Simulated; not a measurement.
# Ag2TmTe, PBE: a self-consistent calculation at fixed positions

Program: an electronic-structure code (development build), plane waves with its own PAW datasets. The cell is a known structure type with other elements put in, then strained and with its atoms displaced. It was generated, and needn't be a real material.

## Input

Lengths are in Å, energies in eV and positions fractional. Keys for the starting density, mixing and convergence are left out.

```yaml
crystal:
  lattice:
    - [0.013575, 3.703172, 3.676547]
    - [3.532939, 0.06808, 3.622041]
    - [3.556737, 3.672463, 0.044283]
  atoms:
    - { symbol: Ag, position: [0.282783, 0.12313, 0.279418] }
    - { symbol: Ag, position: [0.693956, 0.728937, 0.77027] }
    - { symbol: Tm, position: [0.544443, 0.465195, 0.473236] }
    - { symbol: Te, position: [0.969516, 0.91778, 0.042185] }
kpoints:
  mp_grid: { grid: [4, 5, 4], shift: [0.0, 0.5, 0.0] }
magnetization:
  spin_polarized: false
scf:
  occupations: { method: methfessel_paxton, width: 0.0581 }
  lower_state_search: "off"
hamiltonian:
  pseudopotentials: { kind: paw }
  xc: pbe
basis:
  ecutwfc: 420
```

## Result

- Free energy: -35072.9658 eV per cell, -8768.2414 eV per atom (its zero depends on the PAW datasets)
- Energy extrapolated to zero smearing: -35072.9703 eV per cell
- Valence electrons: 77
- k-points at the start of the run: 42
- Spin: not polarised

Electrons near each atom are the smooth valence density's integral over a sphere (radii in Å: Ag 1.40, Tm 1.40, Te 1.40). The spheres may overlap, only waves up to 11 Å⁻¹ are summed, and the values aren't ionic charges.

| Atom | Electrons |
|---|---|
| Ag 1 | 18.07 |
| Ag 2 | 18.07 |
| Tm 3 | 20.93 |
| Te 4 | 14.05 |

Long-wave Fourier components of the smooth valence density, as its integral over the cell times exp(-iG·r), in electrons:

| h k l | d, Å | Re | Im |
|---|---|---|---|
| 1 1 1 | 4.210 | -8.34 | 2.84 |
| 1 0 0 | 4.189 | -14.5 | 6.76 |
| 0 0 1 | 4.144 | -7.60 | -6.05 |
| 0 1 0 | 4.107 | 1.14 | 6.27 |
| 1 0 1 | 3.653 | 1.07 | -0.47 |
| 1 1 0 | 3.626 | 1.18 | -8.66 |
| 0 1 1 | 3.538 | 0.72 | 1.00 |
| 2 1 1 | 2.609 | 40.5 | 11.9 |
| 1 1 2 | 2.555 | 43.2 | 10.3 |
| 0 1 -1 | 2.539 | 36.5 | 18.2 |
| 1 0 -1 | 2.536 | 40.7 | 2.15 |
| 1 2 1 | 2.528 | 31.5 | 26.3 |
| 1 -1 0 | 2.528 | 36.5 | -16.1 |
| 2 1 2 | 2.217 | -11.6 | 0.95 |

This state isn't known to be the ground state.
